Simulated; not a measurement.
# TlSc3B, a composed functional: a self-consistent calculation at fixed positions

Program: an electronic-structure code (development build), plane waves with its own PAW datasets. The cell is strained, with displaced atoms. It was generated, and needn't be a real material.

## Input

Lengths are in Å, energies in eV and positions fractional. Keys for the starting density, mixing and convergence are left out.

```yaml
crystal:
  lattice:
    - [4.635593, -0.024617, 0.077081]
    - [-0.024617, 4.629067, -0.002951]
    - [0.077081, -0.002951, 4.712838]
  atoms:
    - { symbol: Tl, position: [0.041565, 0.975338, 0.984096] }
    - { symbol: Sc, position: [0.053912, 0.464824, 0.507609] }
    - { symbol: Sc, position: [0.500329, 0.982574, 0.528837] }
    - { symbol: Sc, position: [0.535316, 0.520202, 0.009766] }
    - { symbol: B, position: [0.486893, 0.482569, 0.572872] }
kpoints:
  mp_grid: { grid: [4, 4, 4], shift: [0.5, 0.5, 0.0] }
magnetization:
  spin_polarized: false
scf:
  occupations: { method: gaussian, width: 0.0108 }
  lower_state_search: "off"
hamiltonian:
  pseudopotentials: { kind: paw }
  xc: { exchange: { b88: 0.65, pbe: 0.35 }, correlation: pbe }
basis:
  ecutwfc: 420
```

## Result

- Free energy: -18046.6369 eV per cell, -3609.3274 eV per atom (its zero depends on the PAW datasets)
- Energy extrapolated to zero smearing: -18046.6367 eV per cell
- Valence electrons: 49
- k-points at the start of the run: 32
- Spin: not polarised

Electrons near each atom are the smooth valence density's integral over a sphere (radii in Å: Tl 1.40, Sc 1.40, B 1.15). The spheres may overlap, only waves up to 11 Å⁻¹ are summed, and the values aren't ionic charges.

| Atom | Electrons |
|---|---|
| Tl 1 | 11.42 |
| Sc 2 | 9.70 |
| Sc 3 | 9.62 |
| Sc 4 | 9.66 |
| B 5 | 3.05 |

Long-wave Fourier components of the smooth valence density, as its integral over the cell times exp(-iG·r), in electrons:

| h k l | d, Å | Re | Im |
|---|---|---|---|
| 0 0 1 | 4.711 | -0.63 | 3.51 |
| 1 0 0 | 4.633 | -1.58 | -3.72 |
| 0 1 0 | 4.629 | -0.87 | 1.39 |
| 1 0 1 | 3.359 | 3.13 | 1.38 |
| 0 1 -1 | 3.303 | 2.41 | 1.71 |
| 0 1 1 | 3.300 | 2.33 | 4.21 |
| 1 -1 0 | 3.292 | 3.03 | 0.63 |
| 1 1 0 | 3.257 | 2.19 | -2.64 |
| 1 0 -1 | 3.250 | 2.10 | 2.50 |
| 1 -1 1 | 2.730 | 20.7 | -7.22 |
| 1 1 1 | 2.708 | 21.6 | -3.39 |
| 1 -1 -1 | 2.668 | 20.4 | -6.08 |
| 1 1 -1 | 2.652 | 21.3 | -2.37 |
| 0 0 2 | 2.356 | 19.9 | -2.66 |

This state isn't known to be the ground state.
